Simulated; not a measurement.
# CsCd3H3, PBE with spin-orbit coupling: a self-consistent calculation at fixed positions

Program: an electronic-structure code (development build), plane waves with its own PAW datasets. The cell is a crystal's, with a point defect. It was generated, and needn't be a real material.

## Input

Lengths are in Å, energies in eV and positions fractional. Keys for the starting density, mixing and convergence are left out.

```yaml
crystal:
  lattice:
    - [4.156699, -0.00016, 0.000289]
    - [-0.00016, 4.157146, 0.000451]
    - [0.000693, 0.001082, 9.965688]
  atoms:
    - { symbol: Cs, position: [0.997311, 0.009226, 0.504298] }
    - { symbol: Cd, position: [0.013037, 0.505792, 0.162579] }
    - { symbol: Cd, position: [0.493755, 0.995648, 0.155739] }
    - { symbol: Cd, position: [0.998092, 0.495715, 0.838447] }
    - { symbol: H, position: [0.499232, 0.479941, 0.304719] }
    - { symbol: H, position: [0.500762, 0.483145, 0.6971] }
    - { symbol: H, position: [0.011605, 0.983908, 0.006799] }
kpoints:
  mp_grid: { grid: [4, 4, 2], shift: [0.0, 0.0, 0.5] }
magnetization:
  noncollinear: true
  spin_orbit: true
scf:
  occupations: { method: fermi_dirac, width: 0.0282 }
hamiltonian:
  pseudopotentials: { kind: paw_fr }
  xc: pbe
total_charge: 2
basis:
  ecutwfc: 420
```

## Result

- Free energy: -30502.4553 eV per cell, -4357.4936 eV per atom (its zero depends on the PAW datasets)
- Energy extrapolated to zero smearing: -30502.4452 eV per cell
- Valence electrons: 70
- k-points at the start of the run: 16
- Spin: spinor wavefunctions, with every site's spin moment under 0.01 μB

Electrons near each atom are the smooth valence density's integral over a sphere (radii in Å: Cs 1.40, Cd 1.40, H 0.66). The spheres may overlap, only waves up to 11 Å⁻¹ are summed, and the values aren't ionic charges.

| Atom | Electrons |
|---|---|
| Cs 1 | 6.61 |
| Cd 2 | 18.51 |
| Cd 3 | 18.51 |
| Cd 4 | 18.31 |
| H 5 | 0.47 |
| H 6 | 0.48 |
| H 7 | 0.47 |

Long-wave Fourier components of the smooth valence density, as its integral over the cell times exp(-iG·r), in electrons:

| h k l | d, Å | Re | Im |
|---|---|---|---|
| 0 0 1 | 9.966 | 23.1 | -15.7 |
| 0 0 2 | 4.983 | -16.4 | -16.0 |
| 0 1 0 | 4.157 | -11.8 | 0.20 |
| 1 0 0 | 4.157 | 19.8 | -1.72 |
| 0 1 1 | 3.837 | -9.56 | -12.0 |
| 1 0 1 | 3.837 | 2.61 | 11.6 |
| 0 1 -1 | 3.836 | -11.9 | 13.4 |
| 1 0 -1 | 3.836 | 6.12 | -13.7 |
| 0 0 3 | 3.322 | -44.2 | -2.45 |
| 0 1 2 | 3.192 | 13.5 | -13.4 |
| 1 0 2 | 3.192 | -3.65 | 13.4 |
| 0 1 -2 | 3.192 | 11.2 | 13.0 |
| 1 0 -2 | 3.192 | -0.30 | -12.1 |
| 1 -1 0 | 2.939 | -35.0 | 0.60 |

This state isn't known to be the ground state.
